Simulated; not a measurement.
# Lu2PdIO2, PBE: a self-consistent calculation at fixed positions

Program: an electronic-structure code (development build), plane waves with its own PAW datasets. The cell is a crystal's, with a point defect. It was generated, and needn't be a real material.

## Input

Lengths are in Å, energies in eV and positions fractional. Keys for the starting density, mixing and convergence are left out.

```yaml
crystal:
  lattice:
    - [3.50307, 0.018895, -0.012661]
    - [0.018895, 3.54866, -0.045066]
    - [-0.030153, -0.107324, 8.444187]
  atoms:
    - { symbol: Lu, position: [0.74436, 0.762686, 0.383592] }
    - { symbol: Lu, position: [0.247897, 0.258283, 0.613927] }
    - { symbol: Pd, position: [0.246812, 0.244596, 0.17913] }
    - { symbol: I, position: [0.746155, 0.742901, 0.823267] }
    - { symbol: O, position: [0.747755, 0.251956, 0.50564] }
    - { symbol: O, position: [0.244601, 0.743107, 0.503724] }
kpoints:
  mp_grid: { grid: [5, 5, 2], shift: [0.0, 0.0, 0.5] }
magnetization:
  spin_polarized: false
scf:
  occupations: { method: fermi_dirac }
  lower_state_search: "off"
hamiltonian:
  pseudopotentials: { kind: paw }
  xc: pbe
basis:
  ecutwfc: 420
```

## Result

- Free energy: -45090.4772 eV per cell, -7515.0795 eV per atom (its zero depends on the PAW datasets)
- Energy extrapolated to zero smearing: -45090.4481 eV per cell
- Valence electrons: 97
- k-points at the start of the run: 25
- Spin: not polarised

Electrons near each atom are the smooth valence density's integral over a sphere (radii in Å: Lu 1.40, Pd 1.40, I 1.40, O 0.95). The spheres may overlap, only waves up to 11 Å⁻¹ are summed, and the values aren't ionic charges.

| Atom | Electrons |
|---|---|
| Lu 1 | 23.68 |
| Lu 2 | 23.95 |
| Pd 3 | 17.09 |
| I 4 | 15.27 |
| O 5 | 6.02 |
| O 6 | 6.01 |

Long-wave Fourier components of the smooth valence density, as its integral over the cell times exp(-iG·r), in electrons:

| h k l | d, Å | Re | Im |
|---|---|---|---|
| 0 0 1 | 8.442 | -32.6 | -1.15 |
| 0 0 2 | 4.221 | -1.36 | -1.49 |
| 0 1 0 | 3.548 | 0.17 | -1.61 |
| 1 0 0 | 3.503 | -0.34 | -1.58 |
| 0 1 -1 | 3.301 | -3.02 | 2.17 |
| 1 0 -1 | 3.243 | -2.66 | -0.41 |
| 0 1 1 | 3.241 | 2.81 | -2.66 |
| 1 0 1 | 3.227 | 3.05 | -0.16 |
| 0 0 3 | 2.814 | -10.0 | 2.05 |
| 0 1 -2 | 2.750 | 48.2 | -0.83 |
| 1 0 -2 | 2.705 | 47.7 | 1.82 |
| 1 0 2 | 2.686 | -47.3 | -0.43 |
| 0 1 2 | 2.683 | -47.7 | 2.21 |
| 1 1 0 | 2.506 | -41.0 | 0.47 |

This state isn't known to be the ground state.
